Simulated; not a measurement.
# AuNaBa4O8, a composed functional: a self-consistent calculation at fixed positions

Program: an electronic-structure code (development build), plane waves with its own PAW datasets. The cell is strained, with displaced atoms. It was generated, and needn't be a real material.

## Input

Lengths are in Å, energies in eV and positions fractional. Keys for the starting density, mixing and convergence are left out.

```yaml
crystal:
  lattice:
    - [0.028148, 6.057666, -0.027234]
    - [5.978322, 0.028148, -0.050936]
    - [3.06924, 3.078198, -7.837445]
  atoms:
    - { symbol: Au, position: [0.975817, 0.996794, 0.01409] }
    - { symbol: Na, position: [0.509281, 0.480308, 0.012696] }
    - { symbol: Ba, position: [0.625097, 0.113302, 0.765024] }
    - { symbol: Ba, position: [0.111605, 0.607607, 0.752123] }
    - { symbol: Ba, position: [0.373617, 0.882848, 0.230733] }
    - { symbol: Ba, position: [0.914873, 0.390287, 0.241943] }
    - { symbol: O, position: [0.341976, 0.368592, 0.283201] }
    - { symbol: O, position: [0.641133, 0.675406, 0.682543] }
    - { symbol: O, position: [0.259503, 0.268097, 0.49137] }
    - { symbol: O, position: [0.722054, 0.720703, 0.536529] }
    - { symbol: O, position: [0.258395, 0.242101, 0.988383] }
    - { symbol: O, position: [0.220459, 0.766802, 0.009208] }
    - { symbol: O, position: [0.758367, 0.78788, 0.996414] }
    - { symbol: O, position: [0.761632, 0.246065, 0.985106] }
kpoints:
  mp_grid: { grid: [3, 3, 3], shift: [0.0, 0.5, 0.5] }
magnetization:
  spin_polarized: false
scf:
  occupations: { method: fermi_dirac }
  lower_state_search: "off"
hamiltonian:
  pseudopotentials: { kind: paw }
  xc: { exchange: r2scan, correlation: pbesol }
total_charge: -2
basis:
  ecutwfc: 500
```

## Result

- Free energy: -43107.6867 eV per cell, -3079.1205 eV per atom (its zero depends on the PAW datasets)
- Energy extrapolated to zero smearing: -43107.5943 eV per cell
- Valence electrons: 118
- k-points at the start of the run: 14
- Spin: not polarised

Electrons near each atom are the smooth valence density's integral over a sphere (radii in Å: Au 1.40, Na 1.40, Ba 1.40, O 0.95). The spheres may overlap, only waves up to 11 Å⁻¹ are summed, and the values aren't ionic charges.

| Atom | Electrons |
|---|---|
| Au 1 | 18.45 |
| Na 2 | 8.78 |
| Ba 3 | 7.42 |
| Ba 4 | 7.38 |
| Ba 5 | 7.41 |
| Ba 6 | 7.40 |
| O 7 | 5.61 |
| O 8 | 6.41 |
| O 9 | 5.47 |
| O 10 | 6.34 |
| O 11 | 5.67 |
| O 12 | 5.71 |
| O 13 | 5.77 |
| O 14 | 5.75 |

Long-wave Fourier components of the smooth valence density, as its integral over the cell times exp(-iG·r), in electrons:

| h k l | d, Å | Re | Im |
|---|---|---|---|
| 0 0 1 | 7.797 | 36.7 | -0.86 |
| 1 0 1 | 5.663 | -0.08 | 0.47 |
| 1 0 0 | 5.629 | 3.06 | 1.42 |
| 0 1 1 | 5.613 | 6.23 | -1.24 |
| 0 1 0 | 5.550 | 2.25 | -0.14 |
| 1 1 1 | 4.274 | 21.7 | 3.10 |
| 1 -1 0 | 4.235 | 21.1 | 3.31 |
| 1 0 2 | 3.962 | 15.6 | 4.05 |
| 0 1 2 | 3.956 | 23.0 | -1.42 |
| 1 0 -1 | 3.928 | 21.1 | 3.71 |
| 0 0 2 | 3.899 | 23.4 | -6.27 |
| 0 1 -1 | 3.890 | 20.2 | -2.20 |
| 1 1 2 | 3.778 | 8.48 | 0.46 |
| 1 -1 -1 | 3.731 | 6.57 | 0.29 |

This state isn't known to be the ground state.
